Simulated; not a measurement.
# Ta4Sn8, PBE: a self-consistent calculation at fixed positions

Program: an electronic-structure code (development build), plane waves with its own PAW datasets. The cell is strained, with displaced atoms. It was generated, and needn't be a real material.

## Input

Lengths are in Å, energies in eV and positions fractional. Keys for the starting density, mixing and convergence are left out.

```yaml
crystal:
  lattice:
    - [0.022827, 5.469099, 0.015777]
    - [0.005383, -2.707669, 9.51429]
    - [4.81104, 2.754426, 0.016473]
  atoms:
    - { symbol: Ta, position: [0.169876, 0.250218, 0.994955] }
    - { symbol: Ta, position: [0.912381, 0.742745, 0.939996] }
    - { symbol: Ta, position: [0.111467, 0.244598, 0.520591] }
    - { symbol: Ta, position: [0.382883, 0.720519, 0.456775] }
    - { symbol: Sn, position: [0.849564, 0.010034, 0.373489] }
    - { symbol: Sn, position: [0.170758, 0.000947, 0.653776] }
    - { symbol: Sn, position: [0.406272, 0.49903, 0.155139] }
    - { symbol: Sn, position: [0.08158, 0.513161, 0.866106] }
    - { symbol: Sn, position: [0.371457, 0.828782, 0.99681] }
    - { symbol: Sn, position: [0.561453, 0.166635, 0.985461] }
    - { symbol: Sn, position: [0.82785, 0.658982, 0.528041] }
    - { symbol: Sn, position: [0.657655, 0.346506, 0.484788] }
kpoints:
  mp_grid: { grid: [4, 2, 4], shift: [0.0, 0.5, 0.0] }
magnetization:
  spin_polarized: false
scf:
  occupations: { method: fermi_dirac }
  lower_state_search: "off"
hamiltonian:
  pseudopotentials: { kind: paw }
  xc: pbe
basis:
  ecutwfc: 420
```

## Result

- Free energy: -87918.3444 eV per cell, -7326.5287 eV per atom (its zero depends on the PAW datasets)
- Energy extrapolated to zero smearing: -87918.2233 eV per cell
- Valence electrons: 164
- k-points at the start of the run: 16
- Spin: not polarised

Electrons near each atom are the smooth valence density's integral over a sphere (radii in Å: Ta 1.40, Sn 1.40). The spheres may overlap, only waves up to 11 Å⁻¹ are summed, and the values aren't ionic charges.

| Atom | Electrons |
|---|---|
| Ta 1 | 11.51 |
| Ta 2 | 11.61 |
| Ta 3 | 11.45 |
| Ta 4 | 11.46 |
| Sn 5 | 12.38 |
| Sn 6 | 12.41 |
| Sn 7 | 12.55 |
| Sn 8 | 12.49 |
| Sn 9 | 12.43 |
| Sn 10 | 12.52 |
| Sn 11 | 12.54 |
| Sn 12 | 12.41 |

Long-wave Fourier components of the smooth valence density, as its integral over the cell times exp(-iG·r), in electrons:

| h k l | d, Å | Re | Im |
|---|---|---|---|
| 0 1 0 | 9.522 | -4.16 | 0.33 |
| 0 0 1 | 4.800 | -0.50 | 4.97 |
| 0 2 0 | 4.761 | -14.5 | -8.32 |
| 1 0 1 | 4.633 | -1.39 | -0.61 |
| 1 -1 1 | 4.619 | 3.97 | -7.38 |
| 1 0 0 | 4.598 | 6.58 | -13.2 |
| 1 -1 0 | 4.592 | 6.87 | -1.64 |
| 0 1 1 | 4.292 | -5.76 | 3.41 |
| 0 1 -1 | 4.280 | -1.09 | -1.68 |
| 1 1 1 | 3.825 | -10.0 | 1.13 |
| 1 1 0 | 3.801 | 1.90 | 0.52 |
| 1 -2 1 | 3.801 | -4.71 | -8.07 |
| 1 -2 0 | 3.790 | -0.45 | 6.49 |
| 0 2 1 | 3.386 | -0.48 | -0.86 |

This state isn't known to be the ground state.
